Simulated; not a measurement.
# Sn2Pd4Tb2, PBE: a self-consistent calculation at fixed positions

Program: an electronic-structure code (development build), plane waves with its own PAW datasets. The cell is disordered. It was generated, and needn't be a real material.

## Input

Lengths are in Å, energies in eV and positions fractional. Keys for the starting density, mixing and convergence are left out.

```yaml
crystal:
  lattice:
    - [4.458177, 0.277365, -0.557689]
    - [0.103631, 6.346836, 0.482125]
    - [0.247101, -0.246343, 5.490624]
  atoms:
    - { symbol: Sn, position: [0.744342, 0.009455, 0.709112] }
    - { symbol: Sn, position: [0.372892, 0.302144, 0.535103] }
    - { symbol: Pd, position: [0.261732, 0.845253, 0.769021] }
    - { symbol: Pd, position: [0.039155, 0.609642, 0.340643] }
    - { symbol: Pd, position: [0.323604, 0.47226, 0.947109] }
    - { symbol: Pd, position: [0.692905, 0.600447, 0.668527] }
    - { symbol: Tb, position: [0.426264, 0.918385, 0.267815] }
    - { symbol: Tb, position: [0.869166, 0.242665, 0.125866] }
kpoints:
  mp_grid: { grid: [4, 3, 4], shift: [0.5, 0.0, 0.5] }
magnetization:
  spin_polarized: false
scf:
  occupations: { method: fermi_dirac }
  lower_state_search: "off"
hamiltonian:
  pseudopotentials: { kind: paw }
  xc: pbe
basis:
  ecutwfc: 420
```

## Result

- Free energy: -59817.6398 eV per cell, -7477.2050 eV per atom (its zero depends on the PAW datasets)
- Energy extrapolated to zero smearing: -59816.8496 eV per cell
- Valence electrons: 138
- k-points at the start of the run: 24
- Spin: not polarised

Electrons near each atom are the smooth valence density's integral over a sphere (radii in Å: Sn 1.40, Pd 1.40, Tb 1.40). The spheres may overlap, only waves up to 11 Å⁻¹ are summed, and the values aren't ionic charges.

| Atom | Electrons |
|---|---|
| Sn 1 | 12.74 |
| Sn 2 | 12.63 |
| Pd 3 | 17.62 |
| Pd 4 | 17.45 |
| Pd 5 | 17.49 |
| Pd 6 | 17.57 |
| Tb 7 | 17.09 |
| Tb 8 | 17.08 |

Long-wave Fourier components of the smooth valence density, as its integral over the cell times exp(-iG·r), in electrons:

| h k l | d, Å | Re | Im |
|---|---|---|---|
| 0 1 0 | 6.347 | -9.01 | 9.82 |
| 0 0 1 | 5.479 | -4.27 | 7.70 |
| 1 0 0 | 4.475 | -9.55 | -10.4 |
| 0 1 1 | 4.227 | -12.2 | -12.1 |
| 0 1 -1 | 4.073 | 9.85 | -10.0 |
| 1 1 0 | 3.786 | 1.26 | 0.78 |
| 1 0 -1 | 3.619 | 7.05 | 8.74 |
| 1 -1 0 | 3.541 | -19.1 | 6.38 |
| 1 0 1 | 3.331 | 0.63 | -18.6 |
| 1 1 -1 | 3.189 | 24.3 | -16.8 |
| 0 2 0 | 3.173 | 9.00 | 5.33 |
| 1 -1 -1 | 3.100 | -8.81 | -6.94 |
| 1 1 1 | 3.046 | 17.2 | 9.79 |
| 1 -1 1 | 2.862 | -1.51 | 47.1 |

This state isn't known to be the ground state.
